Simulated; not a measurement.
# YPd2Sn, PBEsol: a self-consistent calculation at fixed positions

Program: an electronic-structure code (development build), plane waves with its own PAW datasets. The cell matches entry 1523933 of the Crystallography Open Database, at 1.001 times its volume per atom.

## Input

Lengths are in Å, energies in eV and positions fractional. Keys for the starting density, mixing and convergence are left out.

```yaml
crystal:
  lattice:
    - [0.0, 3.36103986, 3.36103986]
    - [3.36103986, 0.0, 3.36103986]
    - [3.36103986, 3.36103986, 0.0]
  atoms:
    - { symbol: "Y", position: [0.5, 0.5, 0.5] }
    - { symbol: Pd, position: [0.25, 0.25, 0.25], spin: 1, spin_axis: [0.33371, -0.92081, 0.20188] }
    - { symbol: Pd, position: [0.75, 0.75, 0.75], spin: 1, spin_axis: [0.9767, -0.01757, -0.21388] }
    - { symbol: Sn, position: [0.0, 0.0, 0.0] }
kpoints:
  mp_grid: { grid: [5, 5, 5], shift: [0.0, 0.0, 0.0] }
magnetization:
  noncollinear: true
  spin_orbit: false
scf:
  occupations: { method: fermi_dirac, width: 0.0174 }
hamiltonian:
  pseudopotentials: { kind: paw }
  xc: pbesol
basis:
  ecutwfc: 420
```

## Result

- Free energy: -23561.6999 eV per cell, -5890.4250 eV per atom (its zero depends on the PAW datasets)
- Energy extrapolated to zero smearing: -23561.6974 eV per cell
- Valence electrons: 61
- k-points at the start of the run: 10
- Spin: spinor wavefunctions, with every site's spin moment under 0.01 μB

Electrons near each atom are the smooth valence density's integral over a sphere (radii in Å: Y 1.40, Pd 1.40, Sn 1.40). The spheres may overlap, only waves up to 11 Å⁻¹ are summed, and the values aren't ionic charges.

| Atom | Electrons |
|---|---|
| Y 1 | 8.98 |
| Pd 2 | 17.34 |
| Pd 3 | 17.34 |
| Sn 4 | 12.31 |

Long-wave Fourier components of the smooth valence density, as its integral over the cell times exp(-iG·r), in electrons:

| h k l | d, Å | Re | Im |
|---|---|---|---|
| 0 0 1 | 3.881 | 3.08 | 0.00 |
| 0 1 0 | 3.881 | 3.08 | 0.00 |
| 1 0 0 | 3.881 | 3.08 | 0.00 |
| 1 1 1 | 3.881 | 3.08 | 0.00 |
| 0 1 1 | 3.361 | -10.5 | 0.00 |
| 1 0 1 | 3.361 | -10.5 | 0.00 |
| 1 1 0 | 3.361 | -10.5 | 0.00 |
| 1 2 1 | 2.377 | 28.8 | 0.00 |
| 2 1 1 | 2.377 | 28.8 | 0.00 |
| 1 1 2 | 2.377 | 28.8 | 0.00 |
| 1 -1 0 | 2.377 | 28.8 | 0.00 |
| 0 1 -1 | 2.377 | 28.8 | 0.00 |
| 1 0 -1 | 2.377 | 28.8 | 0.00 |
| 0 1 2 | 2.027 | 2.39 | 0.00 |

This state isn't known to be the ground state.
